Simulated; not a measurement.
# Mo10B4Si2, PBE: a self-consistent calculation at fixed positions

Program: an electronic-structure code (development build), plane waves with its own PAW datasets. The cell is strained, with displaced atoms. It was generated, and needn't be a real material.

## Input

Lengths are in Å, energies in eV and positions fractional. Keys for the starting density, mixing and convergence are left out.

```yaml
crystal:
  lattice:
    - [-0.122668, 5.833709, -0.20294]
    - [5.804982, -0.122668, 0.128201]
    - [2.723313, 3.042066, -5.414804]
  atoms:
    - { symbol: Mo, position: [0.810423, 0.336129, 0.702582] }
    - { symbol: Mo, position: [0.30532, 0.45401, 0.739093] }
    - { symbol: Mo, position: [0.511796, 0.002418, 0.688819] }
    - { symbol: Mo, position: [0.984411, 0.777746, 0.722826] }
    - { symbol: Mo, position: [0.689117, 0.493413, 0.316722] }
    - { symbol: Mo, position: [0.165651, 0.669717, 0.295665] }
    - { symbol: Mo, position: [0.972346, 0.205663, 0.311844] }
    - { symbol: Mo, position: [0.479477, 0.067722, 0.295262] }
    - { symbol: Mo, position: [0.975235, 0.998514, 0.044907] }
    - { symbol: Mo, position: [0.507314, 0.511516, 0.02729] }
    - { symbol: B, position: [0.841308, 0.314895, 0.01791] }
    - { symbol: B, position: [0.386271, 0.136987, 0.004519] }
    - { symbol: B, position: [0.096816, 0.641672, 0.010951] }
    - { symbol: B, position: [0.636013, 0.844044, 0.98423] }
    - { symbol: Si, position: [0.275352, 0.260237, 0.491015] }
    - { symbol: Si, position: [0.757796, 0.756257, 0.479215] }
kpoints:
  mp_grid: { grid: [4, 4, 4], shift: [0.0, 0.5, 0.5] }
magnetization:
  spin_polarized: false
scf:
  occupations: { method: fermi_dirac }
  lower_state_search: "off"
hamiltonian:
  pseudopotentials: { kind: paw }
  xc: pbe
basis:
  ecutwfc: 420
```

## Result

- Free energy: -51450.6928 eV per cell, -3215.6683 eV per atom (its zero depends on the PAW datasets)
- Energy extrapolated to zero smearing: -51450.5597 eV per cell
- Valence electrons: 160
- k-points at the start of the run: 32
- Spin: not polarised

Electrons near each atom are the smooth valence density's integral over a sphere (radii in Å: Mo 1.40, B 1.15, Si 1.40). The spheres may overlap, only waves up to 11 Å⁻¹ are summed, and the values aren't ionic charges.

| Atom | Electrons |
|---|---|
| Mo 1 | 13.38 |
| Mo 2 | 13.20 |
| Mo 3 | 13.24 |
| Mo 4 | 13.16 |
| Mo 5 | 13.74 |
| Mo 6 | 13.43 |
| Mo 7 | 13.43 |
| Mo 8 | 13.68 |
| Mo 9 | 13.53 |
| Mo 10 | 13.78 |
| B 11 | 3.62 |
| B 12 | 3.19 |
| B 13 | 3.26 |
| B 14 | 3.37 |
| Si 15 | 5.21 |
| Si 16 | 4.87 |

Long-wave Fourier components of the smooth valence density, as its integral over the cell times exp(-iG·r), in electrons:

| h k l | d, Å | Re | Im |
|---|---|---|---|
| 0 0 1 | 5.364 | 0.34 | -4.77 |
| 1 0 1 | 5.268 | 0.21 | -3.63 |
| 0 1 0 | 5.192 | -6.40 | -7.34 |
| 0 1 1 | 5.013 | -3.55 | 2.69 |
| 1 0 0 | 4.976 | 1.14 | 6.17 |
| 1 -1 0 | 4.192 | -4.67 | -6.61 |
| 1 1 1 | 4.028 | 1.77 | -6.31 |
| 1 -1 1 | 3.438 | 17.5 | 3.34 |
| 1 1 2 | 3.249 | 15.6 | -10.3 |
| 1 1 0 | 3.193 | 12.6 | 6.39 |
| 1 -1 -1 | 3.183 | 20.2 | 4.45 |
| 1 0 2 | 3.144 | -0.87 | 3.61 |
| 0 1 -1 | 3.102 | 2.91 | 5.02 |
| 0 1 2 | 2.988 | 5.77 | -2.71 |

This state isn't known to be the ground state.
